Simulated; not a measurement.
# H2Cu4, r2SCAN: a self-consistent calculation at fixed positions

Program: an electronic-structure code (development build), plane waves with its own PAW datasets. The cell is a known structure type with other elements put in, at an estimated volume. It was generated, and needn't be a real material.

## Input

Lengths are in Å, energies in eV and positions fractional. Keys for the starting density, mixing and convergence are left out.

```yaml
crystal:
  lattice:
    - [0.0, 3.280165, 3.280165]
    - [3.280165, 0.0, 3.280165]
    - [3.280165, 3.280165, 0.0]
  atoms:
    - { symbol: H, position: [0.0, 0.0, 0.0] }
    - { symbol: H, position: [0.25, 0.25, 0.25] }
    - { symbol: Cu, position: [0.625, 0.625, 0.625] }
    - { symbol: Cu, position: [0.125, 0.625, 0.625] }
    - { symbol: Cu, position: [0.625, 0.625, 0.125] }
    - { symbol: Cu, position: [0.625, 0.125, 0.625] }
kpoints:
  mp_grid: { grid: [5, 5, 5], shift: [0.0, 0.0, 0.0] }
magnetization:
  spin_polarized: false
scf:
  occupations: { method: fermi_dirac }
  lower_state_search: "off"
hamiltonian:
  pseudopotentials: { kind: paw }
  xc: r2scan
basis:
  ecutwfc: 500
```

## Result

- Free energy: -26550.8244 eV per cell, -4425.1374 eV per atom (its zero depends on the PAW datasets)
- Energy extrapolated to zero smearing: -26550.7852 eV per cell
- Valence electrons: 78
- k-points at the start of the run: 10
- Spin: not polarised

Electrons near each atom are the smooth valence density's integral over a sphere (radii in Å: H 0.66, Cu 1.40). The spheres may overlap, only waves up to 11 Å⁻¹ are summed, and the values aren't ionic charges.

| Atom | Electrons |
|---|---|
| H 1 | 0.45 |
| H 2 | 0.45 |
| Cu 3 | 18.78 |
| Cu 4 | 18.78 |
| Cu 5 | 18.78 |
| Cu 6 | 18.78 |

Long-wave Fourier components of the smooth valence density, as its integral over the cell times exp(-iG·r), in electrons:

| h k l | d, Å | Re | Im |
|---|---|---|---|
| 0 0 1 | 3.788 | -21.8 | 21.8 |
| 0 1 0 | 3.788 | -21.8 | 21.8 |
| 1 0 0 | 3.788 | -21.8 | 21.8 |
| 1 1 1 | 3.788 | -21.8 | -21.8 |
| 0 1 -1 | 2.319 | 1.00 | 0.00 |
| 1 0 -1 | 2.319 | 1.00 | 0.00 |
| 1 1 2 | 2.319 | 1.00 | 0.00 |
| 1 2 1 | 2.319 | 1.00 | 0.00 |
| 1 -1 0 | 2.319 | 1.00 | 0.00 |
| 2 1 1 | 2.319 | 1.00 | 0.00 |
| 0 1 2 | 1.978 | 16.3 | 16.3 |
| 0 2 1 | 1.978 | 16.3 | 16.3 |
| 1 0 2 | 1.978 | 16.3 | 16.3 |
| 1 2 2 | 1.978 | 16.3 | -16.3 |

This state isn't known to be the ground state.
